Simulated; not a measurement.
# SnP2, RPBE: a self-consistent calculation at fixed positions

Program: an electronic-structure code (development build), plane waves with its own PAW datasets. The cell is a known structure type with other elements put in, at an estimated volume. It was generated, and needn't be a real material.

## Input

Lengths are in Å, energies in eV and positions fractional. Keys for the starting density, mixing and convergence are left out.

```yaml
crystal:
  lattice:
    - [0.0, 3.461563, 3.461563]
    - [3.461563, 0.0, 3.461563]
    - [3.461563, 3.461563, 0.0]
  atoms:
    - { symbol: Sn, position: [0.0, 0.0, 0.0] }
    - { symbol: P, position: [0.25, 0.25, 0.25] }
    - { symbol: P, position: [0.75, 0.75, 0.75] }
kpoints:
  mp_grid: { grid: [5, 5, 5], shift: [0.0, 0.0, 0.0] }
magnetization:
  spin_polarized: false
scf:
  occupations: { method: fermi_dirac, width: 0.0115 }
  lower_state_search: "off"
hamiltonian:
  pseudopotentials: { kind: paw }
  xc: rpbe
basis:
  ecutwfc: 420
```

## Result

- Free energy: -7548.2414 eV per cell, -2516.0805 eV per atom (its zero depends on the PAW datasets)
- Energy extrapolated to zero smearing: -7548.2391 eV per cell
- Valence electrons: 24
- k-points at the start of the run: 10
- Spin: not polarised

Electrons near each atom are the smooth valence density's integral over a sphere (radii in Å: Sn 1.40, P 1.39). The spheres may overlap, only waves up to 11 Å⁻¹ are summed, and the values aren't ionic charges.

| Atom | Electrons |
|---|---|
| Sn 1 | 11.98 |
| P 2 | 3.98 |
| P 3 | 3.98 |

Long-wave Fourier components of the smooth valence density, as its integral over the cell times exp(-iG·r), in electrons:

| h k l | d, Å | Re | Im |
|---|---|---|---|
| 0 1 0 | 3.997 | 9.90 | 0.00 |
| 1 0 0 | 3.997 | 9.90 | 0.00 |
| 0 0 1 | 3.997 | 9.90 | 0.00 |
| 1 1 1 | 3.997 | 9.90 | 0.00 |
| 0 1 1 | 3.462 | 4.55 | 0.00 |
| 1 0 1 | 3.462 | 4.55 | 0.00 |
| 1 1 0 | 3.462 | 4.55 | 0.00 |
| 1 -1 0 | 2.448 | 8.47 | 0.00 |
| 0 1 -1 | 2.448 | 8.47 | 0.00 |
| 1 0 -1 | 2.448 | 8.47 | 0.00 |
| 1 2 1 | 2.448 | 8.47 | 0.00 |
| 2 1 1 | 2.448 | 8.47 | 0.00 |
| 1 1 2 | 2.448 | 8.47 | 0.00 |
| 1 2 0 | 2.087 | 5.48 | 0.00 |

This state isn't known to be the ground state.
